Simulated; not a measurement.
# Fe2Sc2F4, PBE: a self-consistent calculation at fixed positions

Program: an electronic-structure code (development build), plane waves with its own PAW datasets. The cell is a known structure type with other elements put in, at an estimated volume. It was generated, and needn't be a real material.

## Input

Lengths are in Å, energies in eV and positions fractional. Keys for the starting density, mixing and convergence are left out.

```yaml
crystal:
  lattice:
    - [1.63546778, 2.83271067, 0.0]
    - [-1.63546778, 2.83271067, 0.0]
    - [0.0, 0.0, 11.59513547]
  atoms:
    - { symbol: Fe, position: [0.3333, 0.3334, 0.25], spin: 4, spin_axis: [-0.74972, 0.1778, -0.63742] }
    - { symbol: Fe, position: [0.6666, 0.6667, 0.75], spin: 4, spin_axis: [-0.15356, 0.23582, -0.95959] }
    - { symbol: Sc, position: [0.0, 0.0, 0.0] }
    - { symbol: Sc, position: [0.0, 0.0, 0.5] }
    - { symbol: F, position: [0.3333, 0.3334, 0.0895] }
    - { symbol: F, position: [0.6666, 0.6667, 0.5895] }
    - { symbol: F, position: [0.3333, 0.3334, 0.4105] }
    - { symbol: F, position: [0.6667, 0.6667, 0.9105] }
kpoints:
  mp_grid: { grid: [6, 6, 2], shift: [0.0, 0.0, 0.0] }
magnetization:
  noncollinear: true
  spin_orbit: false
scf:
  occupations: { method: fermi_dirac }
hamiltonian:
  pseudopotentials: { kind: paw }
  xc: pbe
basis:
  ecutwfc: 420
```

## Result

- Free energy: -16466.0704 eV per cell, -2058.2588 eV per atom (its zero depends on the PAW datasets)
- Energy extrapolated to zero smearing: -16465.9210 eV per cell
- Valence electrons: 82
- k-points at the start of the run: 40
- Spin: spinor wavefunctions
- Total spin moment of the cell: about (-1.2, 0.6, -2.2) μB

Electrons near each atom are the smooth valence density's integral over a sphere (radii in Å: Fe 1.40, Sc 1.40, F 0.96). The spheres may overlap, only waves up to 11 Å⁻¹ are summed, and the values aren't ionic charges. The spin moments are the program's own, under a smooth weight round each atom that overlaps its neighbours', so an atom can show some of a neighbour's spin and they needn't add up to the total.

| Atom | Electrons | Spin moment (x, y, z), μB |
|---|---|---|
| Fe 1 | 15.73 | -1.15, 0.53, -2.04 |
| Fe 2 | 15.73 | -1.14, 0.53, -2.05 |
| Sc 3 | 9.93 | 0.30, -0.14, 0.54 |
| Sc 4 | 9.93 | 0.30, -0.14, 0.54 |
| F 5 | 6.82 | -0.01, 0.00, -0.01 |
| F 6 | 6.82 | -0.01, 0.00, -0.01 |
| F 7 | 6.82 | -0.01, 0.00, -0.01 |
| F 8 | 6.82 | -0.01, 0.00, -0.01 |

Long-wave Fourier components of the smooth valence density, as its integral over the cell times exp(-iG·r), in electrons:

| h k l | d, Å | Re | Im |
|---|---|---|---|
| 0 0 2 | 5.798 | 0.42 | 0.00 |
| 0 0 4 | 2.899 | 21.9 | 0.00 |
| 1 0 0 | 2.833 | -9.21 | -0.01 |
| 0 1 0 | 2.833 | -9.21 | 0.01 |
| 1 1 0 | 2.833 | -9.20 | 0.00 |
| 1 0 1 | 2.752 | -28.1 | -0.01 |
| 1 0 -1 | 2.752 | 28.1 | 0.01 |
| 0 1 1 | 2.752 | -28.1 | 0.01 |
| 0 1 -1 | 2.752 | 28.1 | -0.01 |
| 1 1 1 | 2.752 | 28.1 | 0.00 |
| 1 1 -1 | 2.752 | -28.1 | 0.00 |
| 1 0 2 | 2.545 | 17.0 | 0.00 |
| 1 0 -2 | 2.545 | 17.0 | 0.00 |
| 0 1 2 | 2.545 | 17.0 | 0.00 |

This state isn't known to be the ground state.
